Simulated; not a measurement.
# Pt2As8, a composed functional: a self-consistent calculation at fixed positions

Program: an electronic-structure code (development build), plane waves with its own PAW datasets. The cell is a known structure type with other elements put in, then strained and with its atoms displaced. It was generated, and needn't be a real material.

## Input

Lengths are in Å, energies in eV and positions fractional. Keys for the starting density, mixing and convergence are left out.

```yaml
crystal:
  lattice:
    - [-0.025536, 5.588276, 3.35576]
    - [0.004522, -5.624995, 3.415442]
    - [5.741331, 0.002836, -3.403242]
  atoms:
    - { symbol: Pt, position: [0.031121, 0.011983, 0.021428] }
    - { symbol: Pt, position: [0.698887, 0.246634, 0.503992] }
    - { symbol: As, position: [0.305228, 0.070384, 0.330305] }
    - { symbol: As, position: [0.696393, 0.00428, 0.695177] }
    - { symbol: As, position: [0.704611, 0.93185, 0.179896] }
    - { symbol: As, position: [0.796745, 0.565545, 0.872978] }
    - { symbol: As, position: [0.767489, 0.459405, 0.301373] }
    - { symbol: As, position: [0.18805, 0.471635, 0.689345] }
    - { symbol: As, position: [0.225638, 0.444647, 0.185139] }
    - { symbol: As, position: [0.241594, 0.98671, 0.840076] }
kpoints:
  mp_grid: { grid: [4, 4, 3], shift: [0.0, 0.0, 0.0] }
magnetization:
  spin_polarized: false
scf:
  occupations: { method: tetrahedron }
  lower_state_search: "off"
hamiltonian:
  pseudopotentials: { kind: paw }
  xc: { exchange: r2scan, correlation: pbe }
basis:
  ecutwfc: 500
```

## Result

- Free energy: -63971.5217 eV per cell, -6397.1522 eV per atom (its zero depends on the PAW datasets)
- Valence electrons: 156
- k-points at the start of the run: 26
- Spin: not polarised

Electrons near each atom are the smooth valence density's integral over a sphere (radii in Å: Pt 1.40, As 1.40). The spheres may overlap, only waves up to 11 Å⁻¹ are summed, and the values aren't ionic charges.

| Atom | Electrons |
|---|---|
| Pt 1 | 18.06 |
| Pt 2 | 17.99 |
| As 3 | 15.01 |
| As 4 | 14.03 |
| As 5 | 13.86 |
| As 6 | 14.11 |
| As 7 | 14.12 |
| As 8 | 13.70 |
| As 9 | 13.93 |
| As 10 | 14.30 |

Long-wave Fourier components of the smooth valence density, as its integral over the cell times exp(-iG·r), in electrons:

| h k l | d, Å | Re | Im |
|---|---|---|---|
| 0 0 1 | 5.731 | 7.04 | -4.50 |
| 1 -1 0 | 5.606 | -4.72 | -6.87 |
| 0 1 -1 | 5.197 | 20.9 | 20.2 |
| 0 1 0 | 5.187 | 15.2 | -20.2 |
| 1 0 -1 | 5.170 | 20.7 | -18.5 |
| 1 0 0 | 5.136 | 10.2 | 11.3 |
| 1 -1 -1 | 4.019 | 33.7 | 6.82 |
| 1 -1 1 | 3.997 | 28.8 | -9.57 |
| 1 1 -1 | 3.385 | 1.88 | -14.1 |
| 0 1 -2 | 3.198 | 11.2 | -6.06 |
| 1 0 -2 | 3.197 | 7.20 | 10.9 |
| 0 1 1 | 3.191 | 1.71 | 20.5 |
| 1 0 1 | 3.173 | 19.1 | -5.14 |
| 1 -2 0 | 3.161 | 16.2 | -14.2 |

This state isn't known to be the ground state.
